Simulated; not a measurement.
# Au2Tl2Cl7, a composed functional: a self-consistent calculation at fixed positions

Program: an electronic-structure code (development build), plane waves with its own PAW datasets. The cell is a crystal's, with a point defect. It was generated, and needn't be a real material.

## Input

Lengths are in Å, energies in eV and positions fractional. Keys for the starting density, mixing and convergence are left out.

```yaml
crystal:
  lattice:
    - [0.034348, 5.68445, -0.035021]
    - [6.25223, -2.805966, 0.106002]
    - [1.931143, 0.06887, -9.202727]
  atoms:
    - { symbol: Au, position: [0.999665, 0.492598, 0.49713] }
    - { symbol: Au, position: [0.505967, 0.519691, 0.991141] }
    - { symbol: Tl, position: [0.258547, 0.992428, 0.739239] }
    - { symbol: Tl, position: [0.753114, 0.992312, 0.253589] }
    - { symbol: Cl, position: [0.797148, 0.1436, 0.571314] }
    - { symbol: Cl, position: [0.674943, 0.867189, 0.941032] }
    - { symbol: Cl, position: [0.209122, 0.873966, 0.432078] }
    - { symbol: Cl, position: [0.710571, 0.540172, 0.658363] }
    - { symbol: Cl, position: [0.189996, 0.457104, 0.853143] }
    - { symbol: Cl, position: [0.301597, 0.45702, 0.351728] }
    - { symbol: Cl, position: [0.810035, 0.530069, 0.159389] }
kpoints:
  mp_grid: { grid: [4, 3, 2], shift: [0.0, 0.5, 0.5] }
magnetization:
  spin_polarized: false
scf:
  occupations: { method: fermi_dirac, width: 0.0108 }
  lower_state_search: "off"
hamiltonian:
  pseudopotentials: { kind: paw }
  xc: { exchange: r2scan, correlation: pbesol }
total_charge: 2
basis:
  ecutwfc: 500
```

## Result

- Free energy: -56918.7204 eV per cell, -5174.4291 eV per atom (its zero depends on the PAW datasets)
- Energy extrapolated to zero smearing: -56918.7191 eV per cell
- Valence electrons: 111
- k-points at the start of the run: 12
- Spin: not polarised

Electrons near each atom are the smooth valence density's integral over a sphere (radii in Å: Au 1.40, Tl 1.40, Cl 1.28). The spheres may overlap, only waves up to 11 Å⁻¹ are summed, and the values aren't ionic charges.

| Atom | Electrons |
|---|---|
| Au 1 | 17.92 |
| Au 2 | 17.92 |
| Tl 3 | 10.99 |
| Tl 4 | 10.98 |
| Cl 5 | 6.26 |
| Cl 6 | 6.25 |
| Cl 7 | 6.14 |
| Cl 8 | 6.12 |
| Cl 9 | 6.24 |
| Cl 10 | 6.15 |
| Cl 11 | 6.13 |

Long-wave Fourier components of the smooth valence density, as its integral over the cell times exp(-iG·r), in electrons:

| h k l | d, Å | Re | Im |
|---|---|---|---|
| 0 0 1 | 9.229 | -6.93 | 3.05 |
| 0 1 0 | 6.154 | -22.8 | 5.81 |
| 0 1 1 | 5.643 | -2.47 | 7.63 |
| 1 0 0 | 5.178 | 1.23 | 5.61 |
| 1 -1 0 | 5.142 | -0.29 | 6.76 |
| 0 1 -1 | 4.720 | -5.44 | 5.75 |
| 1 0 1 | 4.704 | -18.1 | 2.90 |
| 1 -1 -1 | 4.629 | 20.4 | 5.95 |
| 0 0 2 | 4.614 | 14.2 | 5.19 |
| 1 -1 1 | 4.367 | 43.9 | 6.06 |
| 1 0 -1 | 4.348 | -42.3 | 7.39 |
| 0 1 2 | 4.086 | -36.6 | 1.86 |
| 1 0 2 | 3.614 | 17.8 | -0.73 |
| 1 -1 -2 | 3.558 | 10.5 | 2.36 |

This state isn't known to be the ground state.
